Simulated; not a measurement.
# Tl16Mo16, PBE: a self-consistent calculation at fixed positions

Program: an electronic-structure code (development build), plane waves with its own PAW datasets. The cell is disordered. It was generated, and needn't be a real material.

## Input

Lengths are in Å, energies in eV and positions fractional. Keys for the starting density, mixing and convergence are left out.

```yaml
crystal:
  lattice:
    - [9.46898, -0.122464, -0.345678]
    - [-0.030255, 9.173594, 1.769931]
    - [-2.321292, 0.456921, 10.135343]
  atoms:
    - { symbol: Tl, position: [0.319871, 0.950976, 0.654342] }
    - { symbol: Tl, position: [0.159023, 0.925932, 0.868902] }
    - { symbol: Tl, position: [0.633831, 0.869854, 0.67355] }
    - { symbol: Tl, position: [0.544259, 0.18606, 0.620579] }
    - { symbol: Tl, position: [0.893154, 0.905741, 0.285138] }
    - { symbol: Tl, position: [0.95341, 0.559659, 0.454993] }
    - { symbol: Tl, position: [0.947926, 0.430275, 0.183996] }
    - { symbol: Tl, position: [0.507833, 0.778598, 0.918597] }
    - { symbol: Tl, position: [0.590577, 0.458057, 0.015416] }
    - { symbol: Tl, position: [0.237596, 0.280335, 0.337059] }
    - { symbol: Tl, position: [0.944918, 0.236639, 0.46787] }
    - { symbol: Tl, position: [0.662935, 0.155117, 0.297392] }
    - { symbol: Tl, position: [0.294128, 0.580408, 0.791434] }
    - { symbol: Tl, position: [0.715691, 0.659764, 0.197451] }
    - { symbol: Tl, position: [0.8244, 0.724306, 0.946997] }
    - { symbol: Tl, position: [0.668073, 0.775302, 0.428173] }
    - { symbol: Mo, position: [0.13212, 0.597801, 0.003131] }
    - { symbol: Mo, position: [0.868362, 0.097092, 0.73475] }
    - { symbol: Mo, position: [0.193211, 0.833524, 0.175451] }
    - { symbol: Mo, position: [0.411089, 0.992959, 0.390739] }
    - { symbol: Mo, position: [0.111679, 0.30385, 0.83795] }
    - { symbol: Mo, position: [0.878069, 0.632204, 0.70094] }
    - { symbol: Mo, position: [0.404032, 0.146259, 0.856769] }
    - { symbol: Mo, position: [0.549236, 0.529348, 0.677116] }
    - { symbol: Mo, position: [0.49906, 0.933747, 0.142212] }
    - { symbol: Mo, position: [0.044523, 0.141734, 0.119677] }
    - { symbol: Mo, position: [0.810539, 0.346154, 0.891191] }
    - { symbol: Mo, position: [0.362784, 0.253023, 0.104584] }
    - { symbol: Mo, position: [0.646389, 0.447092, 0.439134] }
    - { symbol: Mo, position: [0.240344, 0.718744, 0.487515] }
    - { symbol: Mo, position: [0.253653, 0.379634, 0.595523] }
    - { symbol: Mo, position: [0.735254, 0.02039, 0.983934] }
kpoints:
  mp_grid: { grid: [2, 2, 2], shift: [0.0, 0.0, 0.0] }
magnetization:
  spin_polarized: false
scf:
  occupations: { method: fermi_dirac, width: 0.0309 }
  lower_state_search: "off"
hamiltonian:
  pseudopotentials: { kind: paw }
  xc: pbe
basis:
  ecutwfc: 420
```

## Result

- Free energy: -262353.5168 eV per cell, -8198.5474 eV per atom (its zero depends on the PAW datasets)
- Energy extrapolated to zero smearing: -262353.4396 eV per cell
- Valence electrons: 432
- k-points at the start of the run: 8
- Spin: not polarised

Electrons near each atom are the smooth valence density's integral over a sphere (radii in Å: Tl 1.40, Mo 1.40). The spheres may overlap, only waves up to 11 Å⁻¹ are summed, and the values aren't ionic charges.

| Atom | Electrons |
|---|---|
| Tl 1 | 11.37 |
| Tl 2 | 11.28 |
| Tl 3 | 11.39 |
| Tl 4 | 11.32 |
| Tl 5 | 11.29 |
| Tl 6 | 11.35 |
| Tl 7 | 11.32 |
| Tl 8 | 11.41 |
| Tl 9 | 11.33 |
| Tl 10 | 11.32 |
| Tl 11 | 11.29 |
| Tl 12 | 11.28 |
| Tl 13 | 11.34 |
| Tl 14 | 11.42 |
| Tl 15 | 11.36 |
| Tl 16 | 11.38 |
| Mo 17 | 12.15 |
| Mo 18 | 12.17 |
| Mo 19 | 12.11 |
| Mo 20 | 12.23 |
| Mo 21 | 12.11 |
| Mo 22 | 12.14 |
| Mo 23 | 12.18 |
| Mo 24 | 12.13 |
| Mo 25 | 12.23 |
| Mo 26 | 12.15 |
| Mo 27 | 12.13 |
| Mo 28 | 12.16 |
| Mo 29 | 12.17 |
| Mo 30 | 12.15 |
| Mo 31 | 12.22 |
| Mo 32 | 12.18 |

Long-wave Fourier components of the smooth valence density, as its integral over the cell times exp(-iG·r), in electrons:

| h k l | d, Å | Re | Im |
|---|---|---|---|
| 0 0 1 | 9.783 | 14.3 | 13.4 |
| 1 0 0 | 9.146 | -13.8 | 10.7 |
| 0 1 0 | 9.089 | 4.64 | -2.07 |
| 1 0 -1 | 7.767 | 2.39 | 12.1 |
| 0 1 1 | 7.587 | 11.3 | -14.6 |
| 1 1 0 | 6.575 | -40.7 | -17.4 |
| 1 -1 -1 | 6.398 | 22.6 | -0.69 |
| 1 -1 0 | 6.326 | -11.1 | -0.29 |
| 0 1 -1 | 6.005 | 12.0 | 15.8 |
| 1 0 1 | 5.952 | 20.8 | -13.4 |
| 1 1 -1 | 5.510 | 9.72 | -12.6 |
| 1 1 1 | 5.405 | -1.33 | 13.2 |
| 0 0 2 | 4.891 | 1.72 | 7.28 |
| 1 0 -2 | 4.874 | 4.74 | -13.6 |

This state isn't known to be the ground state.
